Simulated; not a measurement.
# Pd4Ir2, PBE: a self-consistent calculation at fixed positions

Program: an electronic-structure code (development build), plane waves with its own PAW datasets. The system is an isolated atom, molecule or cluster in a periodic box.

## Input

Lengths are in Å, energies in eV and positions fractional. Keys for the starting density, mixing and convergence are left out.

```yaml
crystal:
  lattice:
    - [13.432508, 0.0, 0.0]
    - [0.0, 13.909195, 0.0]
    - [0.0, 0.0, 14.939681]
  atoms:
    - { symbol: Pd, position: [0.530897094, 0.473121148, 0.512920913], spin: 1 }
    - { symbol: Ir, position: [0.520914837, 0.492795151, 0.365183518], spin: 1 }
    - { symbol: Pd, position: [0.3871552, 0.579323356, 0.388434388], spin: 1 }
    - { symbol: Pd, position: [0.436979559, 0.373886854, 0.348097482], spin: 1 }
    - { symbol: Ir, position: [0.531263165, 0.437525504, 0.651902518], spin: 1 }
    - { symbol: Pd, position: [0.6128448, 0.626113146, 0.394416828], spin: 1 }
kpoints:
  mp_grid: { grid: [1, 1, 1], shift: [0.0, 0.0, 0.0] }
magnetization:
  spin_polarized: true
scf:
  occupations: { method: fermi_dirac, width: 0.037 }
hamiltonian:
  pseudopotentials: { kind: paw }
  xc: pbe
basis:
  ecutwfc: 420
```

## Result

- Free energy: -51741.7752 eV per cell, -8623.6292 eV per atom (its zero depends on the PAW datasets)
- Energy extrapolated to zero smearing: -51741.7492 eV per cell
- Valence electrons: 106
- k-points at the start of the run: 1
- Spin: collinear
- Total spin moment of the cell: about 4.0 μB

Electrons near each atom are the smooth valence density's integral over a sphere (radii in Å: Pd 1.40, Ir 1.40). The spheres may overlap, only waves up to 11 Å⁻¹ are summed, and the values aren't ionic charges. The spin moments are the program's own, from other spheres that don't overlap.

| Atom | Electrons | Spin moment, μB |
|---|---|---|
| Pd 1 | 17.79 | 0.35 |
| Ir 2 | 17.07 | 0.68 |
| Pd 3 | 17.34 | 0.33 |
| Pd 4 | 17.70 | 0.25 |
| Ir 5 | 15.82 | 0.98 |
| Pd 6 | 17.21 | 0.19 |

Long-wave Fourier components of the smooth valence density, as its integral over the cell times exp(-iG·r), in electrons:

| h k l | d, Å | Re | Im |
|---|---|---|---|
| 0 0 1 | 14.940 | -75.7 | -33.9 |
| 0 1 0 | 13.909 | -89.3 | -1.69 |
| 1 0 0 | 13.432 | -92.7 | 2.11 |
| 0 1 1 | 10.180 | 72.0 | 23.7 |
| 0 1 -1 | 10.180 | 56.8 | -27.4 |
| 1 0 1 | 9.989 | 59.1 | 24.0 |
| 1 0 -1 | 9.989 | 73.0 | -30.1 |
| 1 1 0 | 9.662 | 73.4 | 3.60 |
| 1 -1 0 | 9.662 | 84.3 | -7.02 |
| 1 1 1 | 8.113 | -52.1 | -13.2 |
| 1 1 -1 | 8.113 | -54.4 | 15.4 |
| 1 -1 1 | 8.113 | -49.0 | -23.0 |
| 1 -1 -1 | 8.113 | -71.5 | 30.0 |
| 0 0 2 | 7.470 | 10.7 | 45.9 |

This state isn't known to be the ground state.
